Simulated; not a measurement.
# NiBr2, PBE with spin-orbit coupling: a self-consistent calculation at fixed positions

Program: an electronic-structure code (development build), plane waves with its own PAW datasets. The cell is a known structure type with other elements put in, then strained and with its atoms displaced. It was generated, and needn't be a real material.

## Input

Lengths are in Å, energies in eV and positions fractional. Keys for the starting density, mixing and convergence are left out.

```yaml
crystal:
  lattice:
    - [1.851548, 3.219484, -0.005378]
    - [-1.835318, 3.210113, -0.017914]
    - [0.020944, -0.022469, 5.928923]
  atoms:
    - { symbol: Ni, position: [0.024998, 0.00828, 0.985863], spin: 2, spin_axis: [0.49854, 0.86687, -0.00145] }
    - { symbol: Br, position: [0.306342, 0.429136, 0.235982] }
    - { symbol: Br, position: [0.73942, 0.604892, 0.724878] }
kpoints:
  mp_grid: { grid: [6, 6, 3], shift: [0.5, 0.0, 0.0] }
magnetization:
  noncollinear: true
  spin_orbit: true
scf:
  occupations: { method: fermi_dirac, width: 0.0735 }
hamiltonian:
  pseudopotentials: { kind: paw_fr }
  xc: pbe
basis:
  ecutwfc: 420
```

## Result

- Free energy: -11407.9760 eV per cell, -3802.6587 eV per atom (its zero depends on the PAW datasets)
- Energy extrapolated to zero smearing: -11407.9740 eV per cell
- Valence electrons: 32
- k-points at the start of the run: 108
- Spin: spinor wavefunctions
- Total spin moment of the cell: about (1.0, 1.7, 0.0) μB

Electrons near each atom are the smooth valence density's integral over a sphere (radii in Å: Ni 1.38, Br 1.40). The spheres may overlap, only waves up to 11 Å⁻¹ are summed, and the values aren't ionic charges. The spin moments are the program's own, under a smooth weight round each atom that overlaps its neighbours', so an atom can show some of a neighbour's spin and they needn't add up to the total.

| Atom | Electrons | Spin moment (x, y, z), μB |
|---|---|---|
| Ni 1 | 17.20 | 0.68, 1.18, 0.00 |
| Br 2 | 6.09 | 0.10, 0.17, 0.00 |
| Br 3 | 6.06 | 0.10, 0.17, 0.00 |

Long-wave Fourier components of the smooth valence density, as the integral over the cell of the density times exp(-iG·r), in electrons:

| h k l | d, Å | Re | Im |
|---|---|---|---|
| 0 0 1 | 5.929 | 16.0 | 1.42 |
| 1 1 0 | 3.215 | 11.5 | -2.36 |
| 1 0 0 | 3.205 | 12.4 | -1.99 |
| 0 1 0 | 3.191 | 8.47 | -0.14 |
| 0 0 2 | 2.964 | 7.84 | 1.02 |
| 1 1 -1 | 2.835 | 8.14 | -2.12 |
| 1 0 1 | 2.822 | 8.19 | -0.80 |
| 0 1 -1 | 2.821 | 15.6 | -2.46 |
| 1 1 1 | 2.817 | 17.7 | -2.17 |
| 1 0 -1 | 2.817 | 17.4 | -4.47 |
| 0 1 1 | 2.799 | 10.6 | 0.45 |
| 1 1 -2 | 2.187 | 11.2 | -4.66 |
| 0 1 -2 | 2.183 | 12.6 | -3.18 |
| 1 0 2 | 2.179 | 11.8 | 0.28 |

This state isn't known to be the ground state.
